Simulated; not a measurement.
# Re2O4, r2SCAN +U with spin-orbit coupling: a self-consistent calculation at fixed positions

Program: an electronic-structure code (development build), plane waves with its own PAW datasets. The cell is a known structure type with other elements put in, at an estimated volume. It was generated, and needn't be a real material.

## Input

Lengths are in Å, energies in eV and positions fractional. Keys for the starting density, mixing and convergence are left out.

```yaml
crystal:
  lattice:
    - [4.62512482, 0.0, 0.0]
    - [0.0, 4.62512482, 0.0]
    - [0.0, 0.0, 3.04033356]
  atoms:
    - { symbol: Re, position: [0.0, 0.0, 0.0] }
    - { symbol: Re, position: [0.5, 0.5, 0.5] }
    - { symbol: O, position: [0.304, 0.304, 0.0] }
    - { symbol: O, position: [0.696, 0.696, 0.0] }
    - { symbol: O, position: [0.804, 0.196, 0.5] }
    - { symbol: O, position: [0.196, 0.804, 0.5] }
kpoints:
  mp_grid: { grid: [4, 4, 6], shift: [0.5, 0.5, 0.5] }
magnetization:
  noncollinear: true
  spin_orbit: true
scf:
  occupations: { method: fermi_dirac, width: 0.0284 }
hamiltonian:
  pseudopotentials: { kind: paw_fr }
  xc: r2scan
  hubbard:
    projectors: all-electron-ortho-atomic
    sites: [{ species: Re, l: d, u_eff: 1.23 }]
basis:
  ecutwfc: 500
```

## Result

- Free energy: -23981.8379 eV per cell, -3996.9730 eV per atom (its zero depends on the PAW datasets)
- Energy extrapolated to zero smearing: -23981.8306 eV per cell
- Valence electrons: 54
- k-points at the start of the run: 9
- Spin: spinor wavefunctions, with every site's spin moment under 0.01 μB

Electrons near each atom are the smooth valence density's integral over a sphere (radii in Å: Re 1.40, O 0.95). The spheres may overlap, only waves up to 11 Å⁻¹ are summed, and the values aren't ionic charges.

| Atom | Electrons |
|---|---|
| Re 1 | 14.27 |
| Re 2 | 14.27 |
| O 3 | 5.86 |
| O 4 | 5.86 |
| O 5 | 5.86 |
| O 6 | 5.86 |

Eigenvalues of the Hubbard occupation matrices (spin and orbital together):

- Re 1 5d: 0.34 0.34 0.35 0.35 0.39 0.39 0.70 0.70 0.78 0.78
- Re 2 5d: 0.34 0.34 0.35 0.35 0.39 0.39 0.70 0.70 0.78 0.78

Long-wave Fourier components of the smooth valence density, as its integral over the cell times exp(-iG·r), in electrons:

| h k l | d, Å | Re | Im |
|---|---|---|---|
| 1 1 0 | 3.271 | 19.6 | 0.00 |
| 1 -1 0 | 3.271 | 19.6 | 0.00 |
| 0 1 1 | 2.541 | 8.22 | 0.00 |
| 0 1 -1 | 2.541 | 8.22 | 0.00 |
| 1 0 1 | 2.541 | 8.22 | 0.00 |
| 1 0 -1 | 2.541 | 8.22 | 0.00 |
| 0 2 0 | 2.313 | 0.60 | 0.00 |
| 2 0 0 | 2.313 | 0.60 | 0.00 |
| 1 1 1 | 2.227 | -12.3 | 0.00 |
| 1 1 -1 | 2.227 | -12.3 | 0.00 |
| 1 -1 1 | 2.227 | 12.3 | 0.00 |
| 1 -1 -1 | 2.227 | 12.3 | 0.00 |
| 1 2 0 | 2.068 | 7.57 | 0.00 |
| 1 -2 0 | 2.068 | -7.57 | 0.00 |

A later search on this cell and these settings reached a lower state, so the state above isn't the ground state.
